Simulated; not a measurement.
# Os8Lu4Si8, PBE: a self-consistent calculation at fixed positions

Program: an electronic-structure code (development build), plane waves with its own PAW datasets. The cell is a slab in vacuum. It was generated, and needn't be a real material.

## Input

Lengths are in Å, energies in eV and positions fractional. Keys for the starting density, mixing and convergence are left out.

```yaml
crystal:
  lattice:
    - [4.186737, 0.0, 0.0]
    - [2.098159, -5.296168, 0.0]
    - [0.0, 0.0, 24.305581]
  atoms:
    - { symbol: Os, position: [0.6934, 0.616675, 0.05801] }
    - { symbol: Os, position: [0.543529, 0.937018, 0.216553] }
    - { symbol: Os, position: [0.384411, 0.240744, 0.372892] }
    - { symbol: Os, position: [0.245185, 0.541066, 0.5344] }
    - { symbol: Os, position: [0.116778, 0.776265, 0.138816] }
    - { symbol: Os, position: [0.956459, 0.092597, 0.295146] }
    - { symbol: Os, position: [0.827722, 0.395481, 0.454034] }
    - { symbol: Os, position: [0.663895, 0.711306, 0.614729] }
    - { symbol: Lu, position: [0.974879, 0.036686, 0.022983] }
    - { symbol: Lu, position: [0.835195, 0.341735, 0.17695] }
    - { symbol: Lu, position: [0.693337, 0.648324, 0.336111] }
    - { symbol: Lu, position: [0.527544, 0.979002, 0.49268] }
    - { symbol: Si, position: [0.294946, 0.407098, 0.077935] }
    - { symbol: Si, position: [0.149533, 0.721194, 0.237372] }
    - { symbol: Si, position: [0.008943, 0.031338, 0.397436] }
    - { symbol: Si, position: [0.847197, 0.347972, 0.556031] }
    - { symbol: Si, position: [0.520735, 0.99118, 0.120793] }
    - { symbol: Si, position: [0.348168, 0.292639, 0.276377] }
    - { symbol: Si, position: [0.210481, 0.615426, 0.435271] }
    - { symbol: Si, position: [0.073451, 0.91623, 0.593137] }
kpoints:
  mp_grid: { grid: [5, 4, 1], shift: [0.5, 0.5, 0.0] }
magnetization:
  spin_polarized: false
scf:
  occupations: { method: fermi_dirac }
  lower_state_search: "off"
hamiltonian:
  pseudopotentials: { kind: paw }
  xc: pbe
basis:
  ecutwfc: 420
```

## Result

- Free energy: -155098.2840 eV per cell, -7754.9142 eV per atom (its zero depends on the PAW datasets)
- Energy extrapolated to zero smearing: -155098.0538 eV per cell
- Valence electrons: 260
- k-points at the start of the run: 10
- Spin: not polarised

Electrons near each atom are the smooth valence density's integral over a sphere (radii in Å: Os 1.40, Lu 1.40, Si 1.40). The spheres may overlap, only waves up to 11 Å⁻¹ are summed, and the values aren't ionic charges.

| Atom | Electrons |
|---|---|
| Os 1 | 14.83 |
| Os 2 | 15.11 |
| Os 3 | 15.05 |
| Os 4 | 15.01 |
| Os 5 | 15.05 |
| Os 6 | 15.07 |
| Os 7 | 15.04 |
| Os 8 | 14.75 |
| Lu 9 | 22.69 |
| Lu 10 | 22.79 |
| Lu 11 | 22.79 |
| Lu 12 | 22.76 |
| Si 13 | 3.76 |
| Si 14 | 3.99 |
| Si 15 | 4.01 |
| Si 16 | 3.95 |
| Si 17 | 4.05 |
| Si 18 | 4.17 |
| Si 19 | 3.95 |
| Si 20 | 3.66 |

Long-wave Fourier components of the smooth valence density, as its integral over the cell times exp(-iG·r), in electrons:

| h k l | d, Å | Re | Im |
|---|---|---|---|
| 0 0 1 | 24.306 | -39.5 | -111 |
| 0 0 2 | 12.153 | 34.4 | -29.7 |
| 0 0 3 | 8.102 | -9.44 | -8.59 |
| 0 0 4 | 6.076 | 10.1 | -23.1 |
| 0 1 0 | 5.296 | 8.12 | 10.9 |
| 0 1 1 | 5.175 | 4.09 | -6.77 |
| 0 1 -1 | 5.175 | 27.6 | 3.49 |
| 0 0 5 | 4.861 | 6.99 | 5.02 |
| 0 1 2 | 4.855 | 28.1 | 5.71 |
| 0 1 -2 | 4.855 | -18.1 | 2.50 |
| 0 1 3 | 4.433 | -2.37 | 17.4 |
| 0 1 -3 | 4.433 | 16.0 | 3.48 |
| 0 0 6 | 4.051 | 53.5 | -17.6 |
| 0 1 4 | 3.993 | 66.1 | -13.0 |

This state isn't known to be the ground state.
